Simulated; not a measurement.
# Cu2GeZnSe4Pd, revPBE +U: a self-consistent calculation at fixed positions

Program: an electronic-structure code (development build), plane waves with its own PAW datasets. The cell is a crystal's, with a point defect. It was generated, and needn't be a real material.

## Input

Lengths are in Å, energies in eV and positions fractional. Keys for the starting density, mixing and convergence are left out.

```yaml
crystal:
  lattice:
    - [0.034014, 5.872617, 0.056808]
    - [5.765242, 0.034014, -0.010795]
    - [2.910255, 2.897394, -5.668168]
  atoms:
    - { symbol: Cu, position: [0.256803, 0.772666, 0.491328] }
    - { symbol: Cu, position: [0.742676, 0.281692, 0.505401] }
    - { symbol: Ge, position: [0.507279, 0.490509, 0.967611] }
    - { symbol: Zn, position: [0.029915, 0.015211, 0.973679] }
    - { symbol: Se, position: [0.408276, 0.369458, 0.753935] }
    - { symbol: Se, position: [0.617946, 0.162976, 0.236765] }
    - { symbol: Se, position: [0.86944, 0.88607, 0.738129] }
    - { symbol: Se, position: [0.117482, 0.619784, 0.231364] }
    - { symbol: Pd, position: [0.50937, 0.002061, 0.974697] }
kpoints:
  mp_grid: { grid: [4, 4, 3], shift: [0.5, 0.0, 0.5] }
magnetization:
  spin_polarized: false
scf:
  occupations: { method: fermi_dirac }
  lower_state_search: "off"
hamiltonian:
  pseudopotentials: { kind: paw }
  xc: revpbe
  hubbard:
    projectors: all-electron-ortho-atomic
    sites:
      - { species: Cu, l: d, u: 6.9, j: 0.78 }
      - { species: Pd, l: d, u: 1.94, j: 0.61 }
basis:
  ecutwfc: 420
```

## Result

- Free energy: -49750.1892 eV per cell, -5527.7988 eV per atom (its zero depends on the PAW datasets)
- Energy extrapolated to zero smearing: -49750.1672 eV per cell
- Valence electrons: 146
- k-points at the start of the run: 24
- Spin: not polarised

Electrons near each atom are the smooth valence density's integral over a sphere (radii in Å: Cu 1.40, Ge 1.40, Zn 1.40, Se 1.40, Pd 1.40). The spheres may overlap, only waves up to 11 Å⁻¹ are summed, and the values aren't ionic charges.

| Atom | Electrons |
|---|---|
| Cu 1 | 18.32 |
| Cu 2 | 18.71 |
| Ge 3 | 13.18 |
| Zn 4 | 11.18 |
| Se 5 | 15.57 |
| Se 6 | 15.10 |
| Se 7 | 15.20 |
| Se 8 | 15.08 |
| Pd 9 | 17.68 |

Eigenvalues of the Hubbard occupation matrices (for one spin):

- Cu 1 3d: 0.99 0.99 0.99 0.99 0.99
- Cu 2 3d: 0.98 0.99 0.99 0.99 0.99
- Pd 9 4d: 0.94 0.94 0.95 0.96 0.98

Long-wave Fourier components of the smooth valence density, as its integral over the cell times exp(-iG·r), in electrons:

| h k l | d, Å | Re | Im |
|---|---|---|---|
| 0 0 1 | 5.690 | 5.26 | 6.40 |
| 1 0 0 | 5.260 | -20.8 | 2.14 |
| 1 0 1 | 5.177 | -19.9 | -7.07 |
| 0 1 1 | 5.151 | 13.5 | 2.54 |
| 0 1 0 | 5.135 | 10.9 | -5.07 |
| 1 1 1 | 4.138 | -26.1 | 8.33 |
| 1 -1 0 | 4.090 | -25.6 | -12.5 |
| 1 1 0 | 3.364 | 39.9 | 39.6 |
| 1 -1 -1 | 3.347 | 34.7 | -43.7 |
| 1 1 2 | 3.329 | 37.9 | -48.4 |
| 1 -1 1 | 3.295 | 31.5 | 50.2 |
| 1 0 -1 | 3.215 | -9.26 | 2.86 |
| 0 1 2 | 3.175 | 11.0 | 3.98 |
| 0 1 -1 | 3.163 | 9.93 | -6.62 |

This state isn't known to be the ground state.
